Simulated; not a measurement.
# SnS4Cu2Zn, r2SCAN +U: a self-consistent calculation at fixed positions

Program: an electronic-structure code (development build), plane waves with its own PAW datasets. The cell is a known structure type with other elements put in, then strained and with its atoms displaced. It was generated, and needn't be a real material.

## Input

Lengths are in Å, energies in eV and positions fractional. Keys for the starting density, mixing and convergence are left out.

```yaml
crystal:
  lattice:
    - [0.044501, 5.334826, 0.015133]
    - [5.582265, 0.044501, 0.030562]
    - [2.782924, 2.674582, -5.244944]
  atoms:
    - { symbol: Sn, position: [0.458693, 0.485788, 0.000252] }
    - { symbol: S, position: [0.598038, 0.604279, 0.323467] }
    - { symbol: S, position: [0.375463, 0.889668, 0.7257] }
    - { symbol: S, position: [0.043411, 0.079798, 0.287306] }
    - { symbol: S, position: [0.917212, 0.346342, 0.717217] }
    - { symbol: Cu, position: [0.738172, 0.247807, 0.474417] }
    - { symbol: Cu, position: [0.264493, 0.707401, 0.500268] }
    - { symbol: Zn, position: [0.988719, 0.017197, 0.016682] }
kpoints:
  mp_grid: { grid: [4, 4, 4], shift: [0.0, 0.0, 0.0] }
magnetization:
  spin_polarized: false
scf:
  occupations: { method: fermi_dirac }
  lower_state_search: "off"
hamiltonian:
  pseudopotentials: { kind: paw }
  xc: r2scan
  hubbard:
    projectors: all-electron-ortho-atomic
    sites: [{ species: Cu, l: d, u_eff: 6.73 }]
total_charge: -2
basis:
  ecutwfc: 500
```

## Result

- Free energy: -26233.5479 eV per cell, -3279.1935 eV per atom (its zero depends on the PAW datasets)
- Energy extrapolated to zero smearing: -26233.5449 eV per cell
- Valence electrons: 90
- k-points at the start of the run: 36
- Spin: not polarised

Electrons near each atom are the smooth valence density's integral over a sphere (radii in Å: Sn 1.40, S 1.32, Cu 1.40, Zn 1.40). The spheres may overlap, only waves up to 11 Å⁻¹ are summed, and the values aren't ionic charges.

| Atom | Electrons |
|---|---|
| Sn 1 | 12.41 |
| S 2 | 6.02 |
| S 3 | 5.64 |
| S 4 | 5.86 |
| S 5 | 5.63 |
| Cu 6 | 19.38 |
| Cu 7 | 19.36 |
| Zn 8 | 11.82 |

Eigenvalues of the Hubbard occupation matrices (for one spin):

- Cu 6 3d: 0.98 0.98 0.99 0.99 0.99
- Cu 7 3d: 0.98 0.99 0.99 0.99 0.99

Long-wave Fourier components of the smooth valence density, as its integral over the cell times exp(-iG·r), in electrons:

| h k l | d, Å | Re | Im |
|---|---|---|---|
| 0 0 1 | 5.268 | -17.5 | -3.44 |
| 0 1 0 | 4.955 | -3.84 | -2.97 |
| 0 1 1 | 4.909 | 2.39 | -2.91 |
| 1 0 0 | 4.770 | -1.86 | -1.53 |
| 1 0 1 | 4.748 | 7.52 | -3.72 |
| 1 1 1 | 3.888 | -12.2 | -5.53 |
| 1 -1 0 | 3.825 | -11.8 | 10.2 |
| 1 1 0 | 3.146 | 48.6 | -4.18 |
| 1 1 2 | 3.111 | 43.7 | 19.8 |
| 1 -1 1 | 3.101 | 44.0 | -11.1 |
| 1 -1 -1 | 3.090 | 44.4 | 7.25 |
| 0 1 -1 | 2.987 | 6.11 | -0.86 |
| 0 1 2 | 2.957 | -1.59 | -3.09 |
| 1 0 -1 | 2.941 | -0.52 | -0.98 |

This state isn't known to be the ground state.
